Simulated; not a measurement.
# BaF6Cr, r2SCAN: a self-consistent calculation at fixed positions

Program: an electronic-structure code (development build), plane waves with its own PAW datasets. The cell is strained, with displaced atoms. It was generated, and needn't be a real material.

## Input

Lengths are in Å, energies in eV and positions fractional. Keys for the starting density, mixing and convergence are left out.

```yaml
crystal:
  lattice:
    - [3.566631, 2.071499, 2.51464]
    - [-3.639687, 2.259821, 2.4597]
    - [0.126564, -4.315452, 2.47306]
  atoms:
    - { symbol: Ba, position: [0.535469, 0.507975, 0.530203] }
    - { symbol: F, position: [0.244025, 0.875916, 0.265595] }
    - { symbol: F, position: [0.246003, 0.260246, 0.898063] }
    - { symbol: F, position: [0.905672, 0.255956, 0.251039] }
    - { symbol: F, position: [0.731771, 0.044422, 0.760089] }
    - { symbol: F, position: [0.078824, 0.723578, 0.739102] }
    - { symbol: F, position: [0.734574, 0.717671, 0.08589] }
    - { symbol: Cr, position: [0.986683, 0.999051, 0.990519], spin: -1.0 }
kpoints:
  mp_grid: { grid: [4, 4, 4], shift: [0.5, 0.5, 0.5] }
magnetization:
  spin_polarized: true
scf:
  occupations: { method: fermi_dirac }
  lower_state_search: "off"
hamiltonian:
  pseudopotentials: { kind: paw }
  xc: r2scan
basis:
  ecutwfc: 500
```

## Result

- Free energy: -14214.6817 eV per cell, -1776.8352 eV per atom (its zero depends on the PAW datasets)
- Valence electrons: 66
- Spin: collinear
- Total spin moment of the cell: about -2.0 μB

Electrons near each atom are the smooth valence density's integral over a sphere (radii in Å: Ba 1.40, F 0.96, Cr 1.40). The spheres may overlap, only waves up to 11 Å⁻¹ are summed, and the values aren't ionic charges. The spin moments are the program's own, from other spheres that don't overlap.

| Atom | Electrons | Spin moment, μB |
|---|---|---|
| Ba 1 | 7.28 | 0.00 |
| F 2 | 6.70 | 0.01 |
| F 3 | 6.74 | -0.04 |
| F 4 | 6.77 | 0.00 |
| F 5 | 6.83 | -0.01 |
| F 6 | 6.77 | 0.00 |
| F 7 | 6.74 | -0.02 |
| Cr 8 | 15.55 | -1.49 |

Long-wave Fourier components of the smooth valence density, as its integral over the cell times exp(-iG·r), in electrons:

| h k l | d, Å | Re | Im |
|---|---|---|---|
| 0 0 1 | 4.874 | 15.4 | 2.30 |
| 0 1 0 | 4.842 | 12.9 | 3.04 |
| 1 0 0 | 4.782 | 15.3 | 2.66 |
| 0 1 -1 | 3.789 | 13.0 | -1.59 |
| 1 0 -1 | 3.621 | 12.8 | 1.76 |
| 1 -1 0 | 3.599 | 12.9 | 1.04 |
| 1 0 1 | 3.238 | 13.1 | 0.99 |
| 1 1 0 | 3.235 | 11.9 | 0.55 |
| 0 1 1 | 3.165 | 12.3 | 0.16 |
| 1 1 -1 | 2.974 | 16.0 | 4.51 |
| 1 -1 1 | 2.965 | 14.4 | 5.34 |
| 1 -1 -1 | 2.831 | 15.8 | -0.92 |
| 1 1 1 | 2.482 | -20.2 | -2.80 |
| 0 0 2 | 2.437 | -5.59 | 1.47 |

This state isn't known to be the ground state.
